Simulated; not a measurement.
# Cl6HfTe4, PBE: a self-consistent calculation at fixed positions

Program: an electronic-structure code (development build), plane waves with its own PAW datasets. The cell is strained, with displaced atoms. It was generated, and needn't be a real material.

## Input

Lengths are in Å, energies in eV and positions fractional. Keys for the starting density, mixing and convergence are left out.

```yaml
crystal:
  lattice:
    - [6.781879, 0.073778, 0.061805]
    - [0.701049, 6.678417, -0.158638]
    - [2.035799, 1.815466, 7.70661]
  atoms:
    - { symbol: Cl, position: [0.1457, 0.607133, 0.10562] }
    - { symbol: Cl, position: [0.884238, 0.351919, 0.888364] }
    - { symbol: Hf, position: [0.003908, 0.027686, 0.982758] }
    - { symbol: Cl, position: [0.157382, 0.036003, 0.699084] }
    - { symbol: Cl, position: [0.80529, 0.994371, 0.26749] }
    - { symbol: Cl, position: [0.290747, 0.08804, 0.090414] }
    - { symbol: Cl, position: [0.730197, 0.861864, 0.914271] }
    - { symbol: Te, position: [0.474172, 0.414312, 0.297907] }
    - { symbol: Te, position: [0.527057, 0.543196, 0.686533] }
    - { symbol: Te, position: [0.295515, 0.663925, 0.47424] }
    - { symbol: Te, position: [0.673593, 0.313557, 0.51747] }
kpoints:
  mp_grid: { grid: [3, 3, 3], shift: [0.5, 0.5, 0.0] }
magnetization:
  spin_polarized: false
scf:
  occupations: { method: fermi_dirac }
  lower_state_search: "off"
hamiltonian:
  pseudopotentials: { kind: paw }
  xc: pbe
basis:
  ecutwfc: 420
```

## Result

- Free energy: -50124.8218 eV per cell, -4556.8020 eV per atom (its zero depends on the PAW datasets)
- Energy extrapolated to zero smearing: -50124.8213 eV per cell
- Valence electrons: 132
- k-points at the start of the run: 14
- Spin: not polarised

Electrons near each atom are the smooth valence density's integral over a sphere (radii in Å: Cl 1.28, Hf 1.40, Te 1.40). The spheres may overlap, only waves up to 11 Å⁻¹ are summed, and the values aren't ionic charges.

| Atom | Electrons |
|---|---|
| Cl 1 | 6.14 |
| Cl 2 | 6.31 |
| Hf 3 | 24.16 |
| Cl 4 | 6.33 |
| Cl 5 | 6.30 |
| Cl 6 | 6.23 |
| Cl 7 | 6.22 |
| Te 8 | 14.25 |
| Te 9 | 14.38 |
| Te 10 | 14.21 |
| Te 11 | 14.49 |

Long-wave Fourier components of the smooth valence density, as its integral over the cell times exp(-iG·r), in electrons:

| h k l | d, Å | Re | Im |
|---|---|---|---|
| 0 0 1 | 7.730 | 3.50 | 1.04 |
| 1 0 0 | 6.537 | -3.01 | -1.48 |
| 0 1 0 | 6.534 | -2.08 | -9.04 |
| 1 0 1 | 5.720 | 35.7 | 5.44 |
| 0 1 1 | 5.579 | 37.6 | 0.20 |
| 1 1 1 | 4.815 | 8.24 | -4.91 |
| 1 1 0 | 4.767 | 61.9 | 2.02 |
| 0 1 -1 | 4.555 | 41.4 | -2.75 |
| 1 -1 0 | 4.488 | 28.9 | 1.99 |
| 1 0 -1 | 4.485 | 48.7 | -4.02 |
| 1 -1 1 | 3.927 | 22.4 | 10.8 |
| 0 0 2 | 3.865 | 21.8 | 1.86 |
| 1 -1 -1 | 3.837 | 21.8 | 0.42 |
| 1 0 2 | 3.748 | 14.7 | 3.97 |

This state isn't known to be the ground state.
